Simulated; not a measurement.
# N8C4Pb4, PBE: a self-consistent calculation at fixed positions

Program: an electronic-structure code (development build), plane waves with its own PAW datasets. The cell is disordered. It was generated, and needn't be a real material.

## Input

Lengths are in Å, energies in eV and positions fractional. Keys for the starting density, mixing and convergence are left out.

```yaml
crystal:
  lattice:
    - [6.213016, -0.129551, 0.807506]
    - [-0.462249, 6.398764, -0.320543]
    - [1.25186, 0.743168, 7.196636]
  atoms:
    - { symbol: "N", position: [0.69301, 0.492039, 0.297694] }
    - { symbol: "N", position: [0.477385, 0.978837, 0.968472] }
    - { symbol: "N", position: [0.518523, 0.701214, 0.493241] }
    - { symbol: "N", position: [0.696299, 0.308576, 0.721572] }
    - { symbol: C, position: [0.055864, 0.993303, 0.342382] }
    - { symbol: C, position: [0.518327, 0.980049, 0.656267] }
    - { symbol: C, position: [0.879293, 0.017752, 0.662674] }
    - { symbol: C, position: [0.283496, 0.727458, 0.312488] }
    - { symbol: Pb, position: [0.647349, 0.064461, 0.261446] }
    - { symbol: Pb, position: [0.243271, 0.330734, 0.516188] }
    - { symbol: Pb, position: [0.116477, 0.389245, 0.135372] }
    - { symbol: Pb, position: [0.027793, 0.830154, 0.947869] }
    - { symbol: "N", position: [0.350149, 0.571428, 0.78305] }
    - { symbol: "N", position: [0.314003, 0.193615, 0.834255] }
    - { symbol: "N", position: [0.669078, 0.676, 0.828605] }
    - { symbol: "N", position: [0.925023, 0.698715, 0.541886] }
kpoints:
  mp_grid: { grid: [3, 3, 3], shift: [0.0, 0.0, 0.5] }
magnetization:
  spin_polarized: false
scf:
  occupations: { method: fermi_dirac }
  lower_state_search: "off"
hamiltonian:
  pseudopotentials: { kind: paw }
  xc: pbe
basis:
  ecutwfc: 420
```

## Result

- Free energy: -51650.9018 eV per cell, -3228.1814 eV per atom (its zero depends on the PAW datasets)
- Energy extrapolated to zero smearing: -51650.7026 eV per cell
- Valence electrons: 112
- k-points at the start of the run: 14
- Spin: not polarised

Electrons near each atom are the smooth valence density's integral over a sphere (radii in Å: N 1.02, C 1.06, Pb 1.40). The spheres may overlap, only waves up to 11 Å⁻¹ are summed, and the values aren't ionic charges.

| Atom | Electrons |
|---|---|
| N 1 | 4.25 |
| N 2 | 4.20 |
| N 3 | 4.21 |
| N 4 | 4.09 |
| C 5 | 3.08 |
| C 6 | 3.00 |
| C 7 | 3.03 |
| C 8 | 3.02 |
| Pb 9 | 11.83 |
| Pb 10 | 11.82 |
| Pb 11 | 11.85 |
| Pb 12 | 11.79 |
| N 13 | 4.24 |
| N 14 | 4.29 |
| N 15 | 4.12 |
| N 16 | 4.14 |

Long-wave Fourier components of the smooth valence density, as its integral over the cell times exp(-iG·r), in electrons:

| h k l | d, Å | Re | Im |
|---|---|---|---|
| 0 0 1 | 7.001 | -1.91 | -1.74 |
| 0 1 0 | 6.376 | 2.50 | -1.93 |
| 1 0 0 | 5.951 | 0.45 | -7.16 |
| 1 0 1 | 5.400 | 11.3 | -5.96 |
| 0 1 1 | 4.893 | -0.93 | 5.60 |
| 1 -1 0 | 4.624 | 4.93 | 8.12 |
| 0 1 -1 | 4.554 | 13.1 | 6.25 |
| 1 -1 1 | 4.224 | 2.55 | 4.91 |
| 1 1 0 | 4.120 | -12.3 | 14.8 |
| 1 1 1 | 4.025 | 1.60 | 6.22 |
| 1 0 -1 | 3.985 | 5.90 | 1.89 |
| 1 -1 -1 | 3.574 | -16.3 | -18.3 |
| 1 0 2 | 3.510 | 10.9 | -23.1 |
| 0 0 2 | 3.501 | -2.75 | 4.25 |

This state isn't known to be the ground state.
